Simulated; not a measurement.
# MgMoP2O8, r2SCAN: a self-consistent calculation at fixed positions

Program: an electronic-structure code (development build), plane waves with its own PAW datasets. The cell is a known structure type with other elements put in, at an estimated volume. It was generated, and needn't be a real material.

## Input

Lengths are in Å, energies in eV and positions fractional. Keys for the starting density, mixing and convergence are left out.

```yaml
crystal:
  lattice:
    - [3.880087, 2.493018, 0.0]
    - [3.880087, -2.493018, 0.0]
    - [0.615295, 0.0, -7.361192]
  atoms:
    - { symbol: Mg, position: [0.0, 0.0, 0.0] }
    - { symbol: Mo, position: [0.0, 0.0, 0.5] }
    - { symbol: P, position: [0.6294, 0.6294, 0.7101] }
    - { symbol: P, position: [0.3706, 0.3706, 0.2899] }
    - { symbol: O, position: [0.2852, 0.7632, 0.6877] }
    - { symbol: O, position: [0.2368, 0.7148, 0.3123] }
    - { symbol: O, position: [0.7148, 0.2368, 0.3123] }
    - { symbol: O, position: [0.7632, 0.2852, 0.6877] }
    - { symbol: O, position: [0.7652, 0.7652, 0.5608] }
    - { symbol: O, position: [0.2348, 0.2348, 0.4392] }
    - { symbol: O, position: [0.6862, 0.6862, 0.8878] }
    - { symbol: O, position: [0.3138, 0.3138, 0.1122] }
kpoints:
  mp_grid: { grid: [4, 4, 3], shift: [0.5, 0.5, 0.5] }
magnetization:
  spin_polarized: false
scf:
  occupations: { method: fermi_dirac }
  lower_state_search: "off"
hamiltonian:
  pseudopotentials: { kind: paw }
  xc: r2scan
basis:
  ecutwfc: 500
```

## Result

- Free energy: -12963.4114 eV per cell, -1080.2843 eV per atom (its zero depends on the PAW datasets)
- Energy extrapolated to zero smearing: -12963.3113 eV per cell
- Valence electrons: 82
- k-points at the start of the run: 16
- Spin: not polarised

Electrons near each atom are the smooth valence density's integral over a sphere (radii in Å: Mg 1.40, Mo 1.40, P 1.39, O 0.95). The spheres may overlap, only waves up to 11 Å⁻¹ are summed, and the values aren't ionic charges.

| Atom | Electrons |
|---|---|
| Mg 1 | 8.32 |
| Mo 2 | 14.10 |
| P 3 | 11.79 |
| P 4 | 11.79 |
| O 5 | 6.12 |
| O 6 | 6.12 |
| O 7 | 6.12 |
| O 8 | 6.12 |
| O 9 | 6.16 |
| O 10 | 6.16 |
| O 11 | 6.03 |
| O 12 | 6.03 |

Long-wave Fourier components of the smooth valence density, as its integral over the cell times exp(-iG·r), in electrons:

| h k l | d, Å | Re | Im |
|---|---|---|---|
| 0 0 1 | 7.361 | -15.9 | 0.00 |
| 0 1 0 | 4.191 | 9.42 | 0.00 |
| 1 0 0 | 4.191 | 9.42 | 0.00 |
| 1 1 0 | 3.867 | 18.9 | 0.00 |
| 0 1 1 | 3.715 | -17.4 | 0.00 |
| 1 0 1 | 3.715 | -17.4 | 0.00 |
| 0 0 2 | 3.681 | 7.19 | 0.00 |
| 0 1 -1 | 3.573 | 8.76 | 0.00 |
| 1 0 -1 | 3.573 | 8.76 | 0.00 |
| 1 1 1 | 3.547 | 8.52 | 0.00 |
| 1 1 -1 | 3.311 | -17.1 | 0.00 |
| 0 1 2 | 2.829 | 15.4 | 0.00 |
| 1 0 2 | 2.829 | 15.4 | 0.00 |
| 1 1 2 | 2.784 | -2.49 | 0.00 |

This state isn't known to be the ground state.
